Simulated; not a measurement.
# Sr8Si4, r2SCAN: a self-consistent calculation at fixed positions

Program: an electronic-structure code (development build), plane waves with its own PAW datasets. The cell is a known structure type with other elements put in, then strained and with its atoms displaced. It was generated, and needn't be a real material.

## Input

Lengths are in Å, energies in eV and positions fractional. Keys for the starting density, mixing and convergence are left out.

```yaml
crystal:
  lattice:
    - [7.844295, -0.027269, -0.023168]
    - [-0.017597, 5.062061, -0.001466]
    - [-0.027801, -0.002726, 9.448198]
  atoms:
    - { symbol: Sr, position: [0.030982, 0.228411, 0.709264] }
    - { symbol: Sr, position: [0.504284, 0.794549, 0.197051] }
    - { symbol: Sr, position: [0.50309, 0.264012, 0.81748] }
    - { symbol: Sr, position: [0.00265, 0.781615, 0.322782] }
    - { symbol: Si, position: [0.287873, 0.25867, 0.391527] }
    - { symbol: Si, position: [0.257764, 0.732701, 0.928776] }
    - { symbol: Si, position: [0.756587, 0.241223, 0.073663] }
    - { symbol: Si, position: [0.763302, 0.758839, 0.592501] }
    - { symbol: Sr, position: [0.156692, 0.215849, 0.081239] }
    - { symbol: Sr, position: [0.371261, 0.737846, 0.576957] }
    - { symbol: Sr, position: [0.665132, 0.21238, 0.414321] }
    - { symbol: Sr, position: [0.813638, 0.747843, 0.9449] }
kpoints:
  mp_grid: { grid: [3, 4, 2], shift: [0.0, 0.5, 0.5] }
magnetization:
  spin_polarized: false
scf:
  occupations: { method: gaussian, width: 0.0472 }
  lower_state_search: "off"
hamiltonian:
  pseudopotentials: { kind: paw }
  xc: r2scan
basis:
  ecutwfc: 500
```

## Result

- Free energy: -31001.2234 eV per cell, -2583.4353 eV per atom (its zero depends on the PAW datasets)
- Energy extrapolated to zero smearing: -31001.2234 eV per cell
- Valence electrons: 96
- k-points at the start of the run: 12
- Spin: not polarised

Electrons near each atom are the smooth valence density's integral over a sphere (radii in Å: Sr 1.40, Si 1.40). The spheres may overlap, only waves up to 11 Å⁻¹ are summed, and the values aren't ionic charges.

| Atom | Electrons |
|---|---|
| Sr 1 | 7.98 |
| Sr 2 | 8.06 |
| Sr 3 | 8.04 |
| Sr 4 | 8.02 |
| Si 5 | 3.18 |
| Si 6 | 3.15 |
| Si 7 | 3.27 |
| Si 8 | 3.15 |
| Sr 9 | 8.13 |
| Sr 10 | 8.09 |
| Sr 11 | 8.13 |
| Sr 12 | 8.14 |

Long-wave Fourier components of the smooth valence density, as its integral over the cell times exp(-iG·r), in electrons:

| h k l | d, Å | Re | Im |
|---|---|---|---|
| 0 0 1 | 9.448 | 1.71 | -1.81 |
| 1 0 0 | 7.844 | -2.95 | 0.65 |
| 1 0 -1 | 6.053 | 3.13 | 0.98 |
| 1 0 1 | 6.018 | 5.02 | 0.22 |
| 0 1 0 | 5.062 | 6.16 | -0.02 |
| 0 0 2 | 4.724 | 0.96 | 2.02 |
| 0 1 -1 | 4.463 | -7.52 | 2.60 |
| 0 1 1 | 4.461 | 6.90 | -6.03 |
| 1 -1 0 | 4.267 | 3.50 | 2.36 |
| 1 1 0 | 4.240 | -0.99 | -0.48 |
| 1 0 -2 | 4.057 | 8.74 | 3.37 |
| 1 0 2 | 4.036 | -9.57 | 2.59 |
| 2 0 0 | 3.922 | 5.65 | -1.82 |
| 1 -1 -1 | 3.893 | 11.3 | -4.11 |

This state isn't known to be the ground state.
